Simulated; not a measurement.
# Na2S4Sb2, r2SCAN: a self-consistent calculation at fixed positions

Program: an electronic-structure code (development build), plane waves with its own PAW datasets. The cell matches entry 1530128 of the Crystallography Open Database, at 0.971 times its volume per atom. It carries a charge of -1 e.

## Input

Lengths are in Å, energies in eV and positions fractional. Keys for the starting density, mixing and convergence are left out.

```yaml
crystal:
  lattice:
    - [5.770955, 0.0, 0.0]
    - [-0.00705, 5.767984, 0.0]
    - [-2.693654, -2.69911, 5.589221]
  atoms:
    - { symbol: Na, position: [0.3684, 0.6338, 0.7495] }
    - { symbol: Na, position: [0.6316, 0.3662, 0.2505] }
    - { symbol: S, position: [0.3091, 0.1319, 0.7399] }
    - { symbol: S, position: [0.6909, 0.8681, 0.2601] }
    - { symbol: Sb, position: [0.10271, 0.89721, 0.25] }
    - { symbol: Sb, position: [0.89729, 0.10279, 0.75] }
    - { symbol: S, position: [0.1319, 0.3093, 0.2406] }
    - { symbol: S, position: [0.8681, 0.6907, 0.7594] }
kpoints:
  mp_grid: { grid: [4, 4, 3], shift: [0.5, 0.5, 0.5] }
magnetization:
  spin_polarized: false
scf:
  occupations: { method: methfessel_paxton, width: 0.0463 }
  lower_state_search: "off"
hamiltonian:
  pseudopotentials: { kind: paw }
  xc: r2scan
total_charge: -1
basis:
  ecutwfc: 500
```

## Result

- Free energy: -19597.1961 eV per cell, -2449.6495 eV per atom (its zero depends on the PAW datasets)
- Energy extrapolated to zero smearing: -19597.1958 eV per cell
- Valence electrons: 73
- k-points at the start of the run: 24
- Spin: not polarised

Electrons near each atom are the smooth valence density's integral over a sphere (radii in Å: Na 1.40, S 1.32, Sb 1.40). The spheres may overlap, only waves up to 11 Å⁻¹ are summed, and the values aren't ionic charges.

| Atom | Electrons |
|---|---|
| Na 1 | 8.28 |
| Na 2 | 8.28 |
| S 3 | 5.44 |
| S 4 | 5.44 |
| Sb 5 | 13.15 |
| Sb 6 | 13.15 |
| S 7 | 5.44 |
| S 8 | 5.44 |

Long-wave Fourier components of the smooth valence density, as the integral over the cell of the density times exp(-iG·r), in electrons:

| h k l | d, Å | Re | Im |
|---|---|---|---|
| 0 0 1 | 5.589 | -0.09 | 0.00 |
| 1 0 0 | 5.197 | 11.6 | 0.00 |
| 0 1 0 | 5.194 | 11.7 | 0.00 |
| 1 0 -1 | 5.057 | 1.84 | 0.00 |
| 0 1 -1 | 5.056 | -1.65 | 0.00 |
| 1 -1 0 | 4.082 | 11.3 | 0.00 |
| 1 1 -1 | 4.073 | -0.24 | 0.00 |
| 1 1 0 | 3.368 | 21.2 | 0.00 |
| 1 -1 1 | 3.297 | -20.9 | 0.00 |
| 1 -1 -1 | 3.296 | 20.9 | 0.00 |
| 1 1 -2 | 3.220 | -20.8 | 0.00 |
| 1 0 1 | 3.179 | 0.40 | 0.00 |
| 0 1 1 | 3.178 | -0.47 | 0.00 |
| 0 1 -2 | 3.083 | -6.13 | 0.00 |

This state isn't known to be the ground state.
